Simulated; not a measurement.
# AgSbLi2, a composed functional: a self-consistent calculation at fixed positions

Program: an electronic-structure code (development build), plane waves with its own PAW datasets. The cell matches entry 1509445 of the Crystallography Open Database, at 1.032 times its volume per atom.

## Input

Lengths are in Å, energies in eV and positions fractional. Keys for the starting density, mixing and convergence are left out.

```yaml
crystal:
  lattice:
    - [0.0, 3.325833, 3.325833]
    - [3.325833, 0.0, 3.325833]
    - [3.325833, 3.325833, 0.0]
  atoms:
    - { symbol: Ag, position: [0.75, 0.75, 0.75] }
    - { symbol: Sb, position: [0.0, 0.0, 0.0] }
    - { symbol: Li, position: [0.25, 0.25, 0.25] }
    - { symbol: Li, position: [0.5, 0.5, 0.5] }
kpoints:
  mp_grid: { grid: [3, 3, 3], shift: [0, 0, 0] }
magnetization:
  spin_polarized: false
scf:
  occupations: { method: fermi_dirac }
hamiltonian:
  pseudopotentials: { kind: paw }
  xc:
    exchange: pbe
    correlation: pbe
    exx: { coeff: 0.282, omega: 0.32 }
basis:
  ecutwfc: 420
```

## Result

The hybrid ran on the mesh above. Its free energy and density were then corrected to a 5×5×5 mesh, by adding the change that a PBE run showed between the two meshes.

- Free energy: -14495.0377 eV per cell, -3623.7594 eV per atom (its zero depends on the PAW datasets)
- Valence electrons: 40
- k-points at the start of the run: 4
- Spin: not polarised

Electrons near each atom are the smooth valence density's integral over a sphere (radii in Å: Ag 1.40, Sb 1.40, Li 1.40). The spheres may overlap, only waves up to 11 Å⁻¹ are summed, and the values aren't ionic charges.

| Atom | Electrons |
|---|---|
| Ag 1 | 18.09 |
| Sb 2 | 13.19 |
| Li 3 | 2.65 |
| Li 4 | 2.53 |

Long-wave Fourier components of the smooth valence density, as its integral over the cell times exp(-iG·r), in electrons:

| h k l | d, Å | Re | Im |
|---|---|---|---|
| 1 1 1 | 3.840 | 8.61 | -12.6 |
| 0 0 1 | 3.840 | 8.61 | 12.6 |
| 0 1 0 | 3.840 | 8.61 | 12.6 |
| 1 0 0 | 3.840 | 8.61 | 12.6 |
| 0 1 1 | 3.326 | -3.92 | 0.00 |
| 1 0 1 | 3.326 | -3.92 | 0.00 |
| 1 1 0 | 3.326 | -3.92 | 0.00 |
| 1 1 2 | 2.352 | 20.4 | 0.00 |
| 1 -1 0 | 2.352 | 20.4 | 0.00 |
| 0 1 -1 | 2.352 | 20.4 | 0.00 |
| 1 0 -1 | 2.352 | 20.4 | 0.00 |
| 1 2 1 | 2.352 | 20.4 | 0.00 |
| 2 1 1 | 2.352 | 20.4 | 0.00 |
| 0 1 2 | 2.006 | 4.32 | -6.91 |

This state isn't known to be the ground state.
